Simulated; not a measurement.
# MnZrF6, r2SCAN +U: a self-consistent calculation at fixed positions

Program: an electronic-structure code (development build), plane waves with its own PAW datasets. The cell is a known structure type with other elements put in, then strained and with its atoms displaced. It was generated, and needn't be a real material.

## Input

Lengths are in Å, energies in eV and positions fractional. Keys for the starting density, mixing and convergence are left out.

```yaml
crystal:
  lattice:
    - [5.440763, 0.060115, -0.040976]
    - [-2.66832, 4.681766, 0.026867]
    - [-0.07123, -3.134648, 4.841035]
  atoms:
    - { symbol: Mn, position: [0.499507, 0.994595, 0.503021] }
    - { symbol: Zr, position: [0.000761, 0.996224, 0.988446] }
    - { symbol: F, position: [0.350238, 0.491861, 0.247066] }
    - { symbol: F, position: [0.757049, 0.097172, 0.243823] }
    - { symbol: F, position: [0.140118, 0.903392, 0.244913] }
    - { symbol: F, position: [0.660713, 0.514711, 0.757964] }
    - { symbol: F, position: [0.241251, 0.896218, 0.756058] }
    - { symbol: F, position: [0.856144, 0.103257, 0.763374] }
kpoints:
  mp_grid: { grid: [4, 5, 4], shift: [0.0, 0.0, 0.5] }
magnetization:
  spin_polarized: false
scf:
  occupations: { method: gaussian, width: 0.0299 }
  lower_state_search: "off"
hamiltonian:
  pseudopotentials: { kind: paw }
  xc: r2scan
  hubbard:
    projectors: all-electron-ortho-atomic
    sites: [{ species: Mn, l: d, u_eff: 6.48 }]
basis:
  ecutwfc: 500
```

## Result

- Free energy: -12962.0252 eV per cell, -1620.2531 eV per atom (its zero depends on the PAW datasets)
- Energy extrapolated to zero smearing: -12962.0193 eV per cell
- Valence electrons: 69
- k-points at the start of the run: 40
- Spin: not polarised

Electrons near each atom are the smooth valence density's integral over a sphere (radii in Å: Mn 1.40, Zr 1.40, F 0.96). The spheres may overlap, only waves up to 11 Å⁻¹ are summed, and the values aren't ionic charges.

| Atom | Electrons |
|---|---|
| Mn 1 | 14.07 |
| Zr 2 | 10.51 |
| F 3 | 6.76 |
| F 4 | 6.75 |
| F 5 | 6.77 |
| F 6 | 6.77 |
| F 7 | 6.78 |
| F 8 | 6.80 |

Eigenvalues of the Hubbard occupation matrices (for one spin):

- Mn 1 3d: 0.06 0.07 0.53 1.00 1.00

Long-wave Fourier components of the smooth valence density, as its integral over the cell times exp(-iG·r), in electrons:

| h k l | d, Å | Re | Im |
|---|---|---|---|
| 0 0 1 | 4.845 | -2.42 | 0.74 |
| 1 0 0 | 4.505 | -2.67 | 0.27 |
| 0 1 -1 | 4.478 | -2.64 | -0.87 |
| 1 -1 0 | 4.462 | -2.64 | 0.18 |
| 1 0 -1 | 4.001 | 26.7 | -0.17 |
| 0 1 0 | 3.958 | 26.6 | 0.83 |
| 1 -1 1 | 3.901 | 26.5 | -0.78 |
| 1 -1 -1 | 2.887 | 8.80 | 0.07 |
| 0 1 -2 | 2.873 | 8.67 | -0.29 |
| 1 0 1 | 2.871 | 9.15 | 0.86 |
| 1 1 -1 | 2.746 | 1.58 | 0.48 |
| 2 -1 0 | 2.720 | 1.31 | -0.86 |
| 1 -2 1 | 2.694 | 1.16 | -1.00 |
| 1 0 -2 | 2.493 | -4.97 | -1.44 |

This state isn't known to be the ground state.
